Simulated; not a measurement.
# I2Cs2Mo2, r2SCAN +U: a self-consistent calculation at fixed positions

Program: an electronic-structure code (development build), plane waves with its own PAW datasets. The cell is a known structure type with other elements put in, at an estimated volume. It was generated, and needn't be a real material.

## Input

Lengths are in Å, energies in eV and positions fractional. Keys for the starting density, mixing and convergence are left out.

```yaml
crystal:
  lattice:
    - [4.393495, 0.0, 0.0]
    - [0.0, 4.393495, 0.0]
    - [0.0, 0.0, 10.081708]
  atoms:
    - { symbol: I, position: [0.25, 0.25, 0.649] }
    - { symbol: I, position: [0.75, 0.75, 0.351] }
    - { symbol: Cs, position: [0.25, 0.25, 0.206] }
    - { symbol: Cs, position: [0.75, 0.75, 0.794] }
    - { symbol: Mo, position: [0.75, 0.25, 0.0] }
    - { symbol: Mo, position: [0.25, 0.75, 0.0] }
kpoints:
  mp_grid: { grid: [4, 4, 2], shift: [0.0, 0.0, 0.0] }
magnetization:
  spin_polarized: false
scf:
  occupations: { method: fermi_dirac }
  lower_state_search: "off"
hamiltonian:
  pseudopotentials: { kind: paw }
  xc: r2scan
  hubbard:
    projectors: all-electron-ortho-atomic
    sites: [{ species: Mo, l: d, u: 4.52, j: 0.52 }]
basis:
  ecutwfc: 500
```

## Result

- Free energy: -36347.8607 eV per cell, -6057.9768 eV per atom (its zero depends on the PAW datasets)
- Energy extrapolated to zero smearing: -36347.7992 eV per cell
- Valence electrons: 80
- k-points at the start of the run: 12
- Spin: not polarised

Electrons near each atom are the smooth valence density's integral over a sphere (radii in Å: I 1.40, Cs 1.40, Mo 1.40). The spheres may overlap, only waves up to 11 Å⁻¹ are summed, and the values aren't ionic charges.

| Atom | Electrons |
|---|---|
| I 1 | 15.14 |
| I 2 | 15.14 |
| Cs 3 | 6.80 |
| Cs 4 | 6.80 |
| Mo 5 | 12.37 |
| Mo 6 | 12.37 |

Eigenvalues of the Hubbard occupation matrices (for one spin):

- Mo 5 4d: 0.13 0.13 0.60 0.88 0.97
- Mo 6 4d: 0.13 0.13 0.60 0.88 0.97

Long-wave Fourier components of the smooth valence density, as its integral over the cell times exp(-iG·r), in electrons:

| h k l | d, Å | Re | Im |
|---|---|---|---|
| 0 0 1 | 10.082 | 11.5 | 0.00 |
| 0 0 2 | 5.041 | 4.08 | 0.00 |
| 0 1 1 | 4.028 | 11.3 | 0.00 |
| 0 1 -1 | 4.028 | -11.3 | 0.00 |
| 1 0 1 | 4.028 | 11.3 | 0.00 |
| 1 0 -1 | 4.028 | -11.3 | 0.00 |
| 0 0 3 | 3.361 | 33.1 | 0.00 |
| 0 1 2 | 3.312 | -24.7 | 0.00 |
| 0 1 -2 | 3.312 | 24.7 | 0.00 |
| 1 0 2 | 3.312 | -24.7 | 0.00 |
| 1 0 -2 | 3.312 | 24.7 | 0.00 |
| 1 1 0 | 3.107 | -11.3 | 0.00 |
| 1 -1 0 | 3.107 | 11.3 | 0.00 |
| 1 1 1 | 2.969 | 25.3 | 0.00 |

A later search on this cell and these settings reached a lower state, so the state above isn't the ground state.
